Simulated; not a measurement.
# Nb2Pt4, a composed functional +U: a self-consistent calculation at fixed positions

Program: an electronic-structure code (development build), plane waves with its own PAW datasets. The cell is a crystal's, with a point defect. It was generated, and needn't be a real material.

## Input

Lengths are in Å, energies in eV and positions fractional. Keys for the starting density, mixing and convergence are left out.

```yaml
crystal:
  lattice:
    - [-0.004222, -0.003329, 4.025479]
    - [5.707314, -0.009238, -0.005986]
    - [1.421965, 4.273897, -2.017799]
  atoms:
    - { symbol: Nb, position: [0.332413, 0.332409, 0.671221] }
    - { symbol: Pt, position: [0.340299, 0.828911, 0.674795] }
    - { symbol: Pt, position: [0.656076, 0.165086, 0.319903] }
    - { symbol: Pt, position: [0.65408, 0.682162, 0.323658] }
    - { symbol: Nb, position: [0.007264, 0.000476, 0.002465] }
    - { symbol: Pt, position: [0.997379, 0.490723, 0.993728] }
kpoints:
  mp_grid: { grid: [5, 4, 4], shift: [0.5, 0.0, 0.5] }
magnetization:
  spin_polarized: false
scf:
  occupations: { method: fermi_dirac, width: 0.0383 }
  lower_state_search: "off"
hamiltonian:
  pseudopotentials: { kind: paw }
  xc:
    exchange: { pbe: { weight: 1.0, kappa: 0.819, mu: 0.1776 } }
    correlation: pbe
  hubbard:
    projectors: all-electron-ortho-atomic
    sites: [{ species: Nb, l: d, u_eff: 1.43 }]
basis:
  ecutwfc: 420
```

## Result

- Free energy: -58877.9658 eV per cell, -9812.9943 eV per atom (its zero depends on the PAW datasets)
- Energy extrapolated to zero smearing: -58877.9510 eV per cell
- Valence electrons: 98
- k-points at the start of the run: 40
- Spin: not polarised

Electrons near each atom are the smooth valence density's integral over a sphere (radii in Å: Nb 1.40, Pt 1.40). The spheres may overlap, only waves up to 11 Å⁻¹ are summed, and the values aren't ionic charges.

| Atom | Electrons |
|---|---|
| Nb 1 | 11.34 |
| Pt 2 | 17.08 |
| Pt 3 | 17.10 |
| Pt 4 | 17.05 |
| Nb 5 | 11.39 |
| Pt 6 | 17.08 |

Eigenvalues of the Hubbard occupation matrices (for one spin):

- Nb 1 4d: 0.32 0.38 0.43 0.44 0.55
- Nb 5 4d: 0.34 0.38 0.42 0.44 0.55

Long-wave Fourier components of the smooth valence density, as the integral over the cell of the density times exp(-iG·r), in electrons:

| h k l | d, Å | Re | Im |
|---|---|---|---|
| 0 1 0 | 5.419 | -1.26 | 4.22 |
| 0 0 1 | 4.274 | 0.30 | -4.10 |
| 0 1 1 | 4.026 | -9.08 | -3.14 |
| 1 0 -1 | 3.644 | -2.58 | -4.65 |
| 1 0 0 | 3.640 | -4.26 | 3.03 |
| 1 -1 -1 | 3.233 | -3.13 | 3.37 |
| 1 1 0 | 3.225 | -3.32 | -4.59 |
| 0 1 -1 | 2.938 | -2.29 | -2.88 |
| 1 -1 0 | 2.852 | -8.09 | 2.13 |
| 1 1 -1 | 2.851 | -8.03 | -1.42 |
| 0 2 0 | 2.709 | -3.88 | -1.51 |
| 0 2 1 | 2.704 | -1.76 | 4.73 |
| 1 -1 -2 | 2.371 | -0.45 | -2.69 |
| 1 1 1 | 2.366 | -0.44 | 1.93 |

This state isn't known to be the ground state.
